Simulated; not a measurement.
# N12Sb2Gd, PBE: a self-consistent calculation at fixed positions

Program: an electronic-structure code (development build), plane waves with its own PAW datasets. The cell is a known structure type with other elements put in, at an estimated volume. It was generated, and needn't be a real material.

## Input

Lengths are in Å, energies in eV and positions fractional. Keys for the starting density, mixing and convergence are left out.

```yaml
crystal:
  lattice:
    - [5.084645, 0.0, 0.0]
    - [2.515105, 4.839711, 0.0]
    - [0.126462, 2.64952, 8.317576]
  atoms:
    - { symbol: "N", position: [0.958, 0.2364, 0.5706] }
    - { symbol: "N", position: [0.042, 0.7636, 0.4294] }
    - { symbol: "N", position: [0.975, 0.2397, 0.8626] }
    - { symbol: "N", position: [0.025, 0.7603, 0.1374] }
    - { symbol: Sb, position: [0.23136, 0.99248, 0.76257] }
    - { symbol: Sb, position: [0.76864, 0.00752, 0.23743] }
    - { symbol: "N", position: [0.519, 0.7717, 0.9325] }
    - { symbol: "N", position: [0.481, 0.2283, 0.0675] }
    - { symbol: Gd, position: [0.5, 0.5, 0.5] }
    - { symbol: "N", position: [0.4715, 0.7789, 0.631] }
    - { symbol: "N", position: [0.5285, 0.2211, 0.369] }
    - { symbol: "N", position: [0.05, 0.7649, 0.7903] }
    - { symbol: "N", position: [0.95, 0.2351, 0.2097] }
    - { symbol: "N", position: [0.4104, 0.232, 0.6904] }
    - { symbol: "N", position: [0.5896, 0.768, 0.3096] }
kpoints:
  mp_grid: { grid: [4, 4, 2], shift: [0.5, 0.0, 0.0] }
magnetization:
  spin_polarized: false
scf:
  occupations: { method: fermi_dirac }
  lower_state_search: "off"
hamiltonian:
  pseudopotentials: { kind: paw }
  xc: pbe
basis:
  ecutwfc: 420
```

## Result

- Free energy: -26850.8492 eV per cell, -1790.0566 eV per atom (its zero depends on the PAW datasets)
- Energy extrapolated to zero smearing: -26850.4289 eV per cell
- Valence electrons: 108
- k-points at the start of the run: 16
- Spin: not polarised

Electrons near each atom are the smooth valence density's integral over a sphere (radii in Å: N 1.02, Sb 1.40, Gd 1.40). The spheres may overlap, only waves up to 11 Å⁻¹ are summed, and the values aren't ionic charges.

| Atom | Electrons |
|---|---|
| N 1 | 4.67 |
| N 2 | 4.67 |
| N 3 | 4.51 |
| N 4 | 4.51 |
| Sb 5 | 15.49 |
| Sb 6 | 15.49 |
| N 7 | 4.51 |
| N 8 | 4.51 |
| Gd 9 | 16.80 |
| N 10 | 4.68 |
| N 11 | 4.68 |
| N 12 | 4.49 |
| N 13 | 4.49 |
| N 14 | 4.69 |
| N 15 | 4.69 |

Long-wave Fourier components of the smooth valence density, as its integral over the cell times exp(-iG·r), in electrons:

| h k l | d, Å | Re | Im |
|---|---|---|---|
| 0 0 1 | 8.318 | -15.6 | 0.00 |
| 0 1 1 | 4.680 | 14.3 | 0.00 |
| 0 1 0 | 4.611 | 14.5 | 0.00 |
| 1 0 0 | 4.472 | -10.4 | 0.00 |
| 1 1 0 | 4.433 | 17.8 | 0.00 |
| 1 1 1 | 4.202 | 13.2 | 0.00 |
| 1 0 -1 | 4.176 | -12.6 | 0.00 |
| 0 0 2 | 4.159 | -12.6 | 0.00 |
| 1 0 1 | 3.738 | 38.2 | 0.00 |
| 0 1 2 | 3.696 | -38.1 | 0.00 |
| 1 1 -1 | 3.674 | -37.3 | 0.00 |
| 0 1 -1 | 3.597 | 13.9 | 0.00 |
| 1 1 2 | 3.310 | 12.4 | 0.00 |
| 1 0 -2 | 3.269 | -15.5 | 0.00 |

This state isn't known to be the ground state.
